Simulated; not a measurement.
# La2Be2Se2, Hartree-Fock: a self-consistent calculation at fixed positions

Program: an electronic-structure code (development build), plane waves with its own PAW datasets. The cell is a known structure type with other elements put in, at an estimated volume. It was generated, and needn't be a real material.

## Input

Lengths are in Å, energies in eV and positions fractional. Keys for the starting density, mixing and convergence are left out.

```yaml
crystal:
  lattice:
    - [4.149346, 0.0, 0.0]
    - [0.0, 4.149346, 0.0]
    - [0.0, 0.0, 7.186912]
  atoms:
    - { symbol: La, position: [0.25, 0.25, 0.23005] }
    - { symbol: La, position: [0.75, 0.75, 0.76995] }
    - { symbol: Be, position: [0.25, 0.25, 0.6504] }
    - { symbol: Be, position: [0.75, 0.75, 0.3496] }
    - { symbol: Se, position: [0.75, 0.25, 0.0] }
    - { symbol: Se, position: [0.25, 0.75, 0.0] }
kpoints:
  mp_grid: { grid: [3, 3, 2], shift: [0, 0, 0] }
magnetization:
  spin_polarized: false
scf:
  occupations: { method: fermi_dirac, width: 0.0129 }
hamiltonian:
  pseudopotentials: { kind: paw }
  xc: hf
basis:
  ecutwfc: 420
```

## Result

The hybrid ran on the mesh above. Its free energy and density were then corrected to a 4×4×3 mesh, by adding the change that a PBE run showed between the two meshes.

- Free energy: -23392.6135 eV per cell, -3898.7689 eV per atom (its zero depends on the PAW datasets)
- Valence electrons: 58
- k-points at the start of the run: 6
- Spin: not polarised

Electrons near each atom are the smooth valence density's integral over a sphere (radii in Å: La 1.40, Be 1.31, Se 1.40). The spheres may overlap, only waves up to 11 Å⁻¹ are summed, and the values aren't ionic charges.

| Atom | Electrons |
|---|---|
| La 1 | 8.45 |
| La 2 | 8.45 |
| Be 3 | 1.39 |
| Be 4 | 1.39 |
| Se 5 | 15.70 |
| Se 6 | 15.70 |

Long-wave Fourier components of the smooth valence density, as its integral over the cell times exp(-iG·r), in electrons:

| h k l | d, Å | Re | Im |
|---|---|---|---|
| 0 0 1 | 7.187 | 30.1 | 0.00 |
| 0 0 2 | 3.594 | 14.2 | 0.00 |
| 0 1 1 | 3.593 | -9.12 | 0.00 |
| 0 1 -1 | 3.593 | 9.12 | 0.00 |
| 1 0 1 | 3.593 | -9.12 | 0.00 |
| 1 0 -1 | 3.593 | 9.12 | 0.00 |
| 1 1 0 | 2.934 | 13.4 | 0.00 |
| 1 -1 0 | 2.934 | -13.4 | 0.00 |
| 0 1 2 | 2.716 | -2.34 | 0.00 |
| 0 1 -2 | 2.716 | 2.34 | 0.00 |
| 1 0 2 | 2.716 | -2.34 | 0.00 |
| 1 0 -2 | 2.716 | 2.34 | 0.00 |
| 1 1 1 | 2.716 | 20.0 | 0.00 |
| 1 1 -1 | 2.716 | 20.0 | 0.00 |

This state isn't known to be the ground state.
